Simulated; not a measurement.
# Te2Sm2, PBE: a self-consistent calculation at fixed positions

Program: an electronic-structure code (development build), plane waves with its own PAW datasets. The cell matches entry 1541182 of the Crystallography Open Database, at 1.027 times its volume per atom.

## Input

Lengths are in Å, energies in eV and positions fractional. Keys for the starting density, mixing and convergence are left out.

```yaml
crystal:
  lattice:
    - [3.3242304, 6.64846079, 3.3242304]
    - [3.3242304, 0.0, 3.3242304]
    - [-3.3242304, 0.0, 3.3242304]
  atoms:
    - { symbol: Te, position: [0.0, 0.5, 0.5] }
    - { symbol: Te, position: [0.5, 0.5, 0.0] }
    - { symbol: Sm, position: [0.0, 0.0, 0.0] }
    - { symbol: Sm, position: [0.5, 0.0, 0.5] }
kpoints:
  mp_grid: { grid: [3, 5, 4], shift: [0.0, 0.0, 0.0] }
magnetization:
  spin_polarized: true
scf:
  occupations: { method: fermi_dirac }
hamiltonian:
  pseudopotentials: { kind: paw }
  xc: pbe
basis:
  ecutwfc: 420
```

## Result

- Free energy: -30455.7579 eV per cell, -7613.9395 eV per atom (its zero depends on the PAW datasets)
- Energy extrapolated to zero smearing: -30455.5110 eV per cell
- Valence electrons: 64
- k-points at the start of the run: 24
- Spin: collinear
- Total spin moment of the cell: about 11.9 μB

Electrons near each atom are the smooth valence density's integral over a sphere (radii in Å: Te 1.40, Sm 1.40). The spheres may overlap, only waves up to 11 Å⁻¹ are summed, and the values aren't ionic charges. The spin moments are the program's own, from other spheres that don't overlap.

| Atom | Electrons | Spin moment, μB |
|---|---|---|
| Te 1 | 14.20 | -0.06 |
| Te 2 | 14.20 | -0.06 |
| Sm 3 | 13.70 | 5.81 |
| Sm 4 | 13.70 | 5.81 |

Long-wave Fourier components of the smooth valence density, as its integral over the cell times exp(-iG·r), in electrons:

| h k l | d, Å | Re | Im |
|---|---|---|---|
| 0 1 0 | 3.838 | -1.43 | 0.00 |
| 1 0 1 | 3.838 | -1.43 | 0.00 |
| 1 0 -1 | 3.838 | -1.43 | 0.00 |
| 2 1 0 | 3.838 | -1.44 | 0.00 |
| 1 1 1 | 3.324 | 39.7 | 0.00 |
| 1 1 -1 | 3.324 | 39.7 | 0.00 |
| 2 0 0 | 3.324 | 39.7 | 0.00 |
| 0 0 2 | 2.351 | 28.0 | 0.00 |
| 2 2 0 | 2.351 | 28.0 | 0.00 |
| 1 -1 1 | 2.351 | 28.0 | 0.00 |
| 1 -1 -1 | 2.351 | 28.0 | 0.00 |
| 3 1 1 | 2.351 | 28.0 | 0.00 |
| 3 1 -1 | 2.351 | 28.0 | 0.00 |
| 0 1 2 | 2.005 | -1.26 | 0.00 |

This state isn't known to be the ground state. An open f shell has many self-consistent states, and a run often ends in a higher one.
